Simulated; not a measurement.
# BrBi2O4Yb, PBE: a self-consistent calculation at fixed positions

Program: an electronic-structure code (development build), plane waves with its own PAW datasets. The cell is strained, with displaced atoms. It was generated, and needn't be a real material.

## Input

Lengths are in Å, energies in eV and positions fractional. Keys for the starting density, mixing and convergence are left out.

```yaml
crystal:
  lattice:
    - [3.869019, -0.016384, -0.017781]
    - [-0.016384, 3.860607, 0.053773]
    - [-0.042178, 0.127554, 9.309263]
  atoms:
    - { symbol: Br, position: [0.001467, 0.021464, 0.504364] }
    - { symbol: Bi, position: [0.482419, 0.481042, 0.725655] }
    - { symbol: Bi, position: [0.487818, 0.484755, 0.257513] }
    - { symbol: O, position: [0.541674, 0.960661, 0.843378] }
    - { symbol: O, position: [0.999325, 0.482901, 0.852779] }
    - { symbol: O, position: [0.463883, 0.982938, 0.164819] }
    - { symbol: O, position: [0.996973, 0.502499, 0.137837] }
    - { symbol: Yb, position: [0.019531, 0.023347, 0.002964] }
kpoints:
  mp_grid: { grid: [5, 5, 2], shift: [0.5, 0.5, 0.5] }
magnetization:
  spin_polarized: true
  magnetic_field: 65.09
scf:
  occupations: { method: fermi_dirac }
hamiltonian:
  pseudopotentials: { kind: paw }
  xc: pbe
basis:
  ecutwfc: 420
```

## Result

- Free energy: -43644.7171 eV per cell, -5455.5896 eV per atom (its zero depends on the PAW datasets)
- Energy extrapolated to zero smearing: -43644.6373 eV per cell
- Valence electrons: 85
- k-points at the start of the run: 25
- Spin: collinear
- Total spin moment of the cell: about 1.0 μB

Electrons near each atom are the smooth valence density's integral over a sphere (radii in Å: Br 1.40, Bi 1.40, O 0.95, Yb 1.40). The spheres may overlap, only waves up to 11 Å⁻¹ are summed, and the values aren't ionic charges. The spin moments are the program's own, from other spheres that don't overlap.

| Atom | Electrons | Spin moment, μB |
|---|---|---|
| Br 1 | 6.07 | 0.01 |
| Bi 2 | 12.72 | 0.00 |
| Bi 3 | 12.87 | 0.00 |
| O 4 | 5.67 | 0.05 |
| O 5 | 5.67 | 0.07 |
| O 6 | 5.76 | 0.02 |
| O 7 | 5.72 | 0.04 |
| Yb 8 | 22.05 | 0.76 |

Long-wave Fourier components of the smooth valence density, as its integral over the cell times exp(-iG·r), in electrons:

| h k l | d, Å | Re | Im |
|---|---|---|---|
| 0 0 1 | 9.306 | 27.1 | -0.31 |
| 0 0 2 | 4.653 | -3.65 | -3.13 |
| 1 0 0 | 3.869 | 3.54 | -3.83 |
| 0 1 0 | 3.859 | 3.02 | -4.03 |
| 0 1 1 | 3.600 | 15.0 | -1.70 |
| 1 0 -1 | 3.584 | 18.8 | -2.03 |
| 1 0 1 | 3.561 | 15.3 | -1.49 |
| 0 1 -1 | 3.531 | 14.8 | -0.68 |
| 0 0 3 | 3.102 | 0.96 | 0.08 |
| 0 1 2 | 3.012 | 32.0 | -0.58 |
| 1 0 -2 | 2.988 | 38.2 | -1.16 |
| 1 0 2 | 2.962 | 33.6 | -0.07 |
| 0 1 -2 | 2.931 | 32.0 | -2.67 |
| 1 -1 0 | 2.744 | 15.6 | 2.32 |

This state isn't known to be the ground state.
